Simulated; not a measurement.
# C3O2, r2SCAN: a self-consistent calculation at fixed positions

Program: an electronic-structure code (development build), plane waves with its own PAW datasets. The system is an isolated atom, molecule or cluster in a periodic box.

## Input

Lengths are in Å, energies in eV and positions fractional. Keys for the starting density, mixing and convergence are left out.

```yaml
crystal:
  lattice:
    - [13.625169, 0.0, 0.0]
    - [0.0, 14.661101, 0.0]
    - [0.0, 0.0, 13.336485]
  atoms:
    - { symbol: C, position: [0.464403125, 0.518438279, 0.57665088] }
    - { symbol: C, position: [0.532761304, 0.444115376, 0.550716544] }
    - { symbol: O, position: [0.585620632, 0.385099933, 0.528274743] }
    - { symbol: C, position: [0.440186823, 0.569035463, 0.490340327] }
    - { symbol: O, position: [0.414379368, 0.614900067, 0.42334912] }
kpoints:
  mp_grid: { grid: [1, 1, 1], shift: [0.0, 0.0, 0.0] }
magnetization:
  spin_polarized: false
scf:
  occupations: { method: fermi_dirac }
  lower_state_search: "off"
hamiltonian:
  pseudopotentials: { kind: paw }
  xc: r2scan
basis:
  ecutwfc: 500
```

## Result

- Free energy: -1886.9645 eV per cell, -377.3929 eV per atom (its zero depends on the PAW datasets)
- Energy extrapolated to zero smearing: -1886.9645 eV per cell
- Valence electrons: 24
- k-points at the start of the run: 1
- Spin: not polarised

Electrons near each atom are the smooth valence density's integral over a sphere (radii in Å: C 1.06, O 0.95). The spheres may overlap, only waves up to 11 Å⁻¹ are summed, and the values aren't ionic charges.

| Atom | Electrons |
|---|---|
| C 1 | 4.17 |
| C 2 | 4.91 |
| O 3 | 5.97 |
| C 4 | 4.99 |
| O 5 | 5.96 |

Long-wave Fourier components of the smooth valence density, as its integral over the cell times exp(-iG·r), in electrons:

| h k l | d, Å | Re | Im |
|---|---|---|---|
| 0 1 0 | 14.661 | -19.9 | 0.79 |
| 1 0 0 | 13.625 | -21.3 | -1.53 |
| 0 0 1 | 13.336 | -21.9 | 1.10 |
| 1 1 0 | 9.981 | 22.7 | 0.73 |
| 1 -1 0 | 9.981 | 12.8 | 2.09 |
| 0 1 1 | 9.865 | 20.9 | -1.79 |
| 0 1 -1 | 9.865 | 15.4 | 1.07 |
| 1 0 1 | 9.531 | 17.6 | -0.13 |
| 1 0 -1 | 9.531 | 21.3 | 2.33 |
| 1 1 1 | 7.991 | -21.8 | 0.25 |
| 1 1 -1 | 7.991 | -19.7 | -1.75 |
| 1 -1 1 | 7.991 | -8.05 | 0.60 |
| 1 -1 -1 | 7.991 | -15.3 | -3.38 |
| 0 2 0 | 7.331 | 9.93 | -1.33 |

This state isn't known to be the ground state.
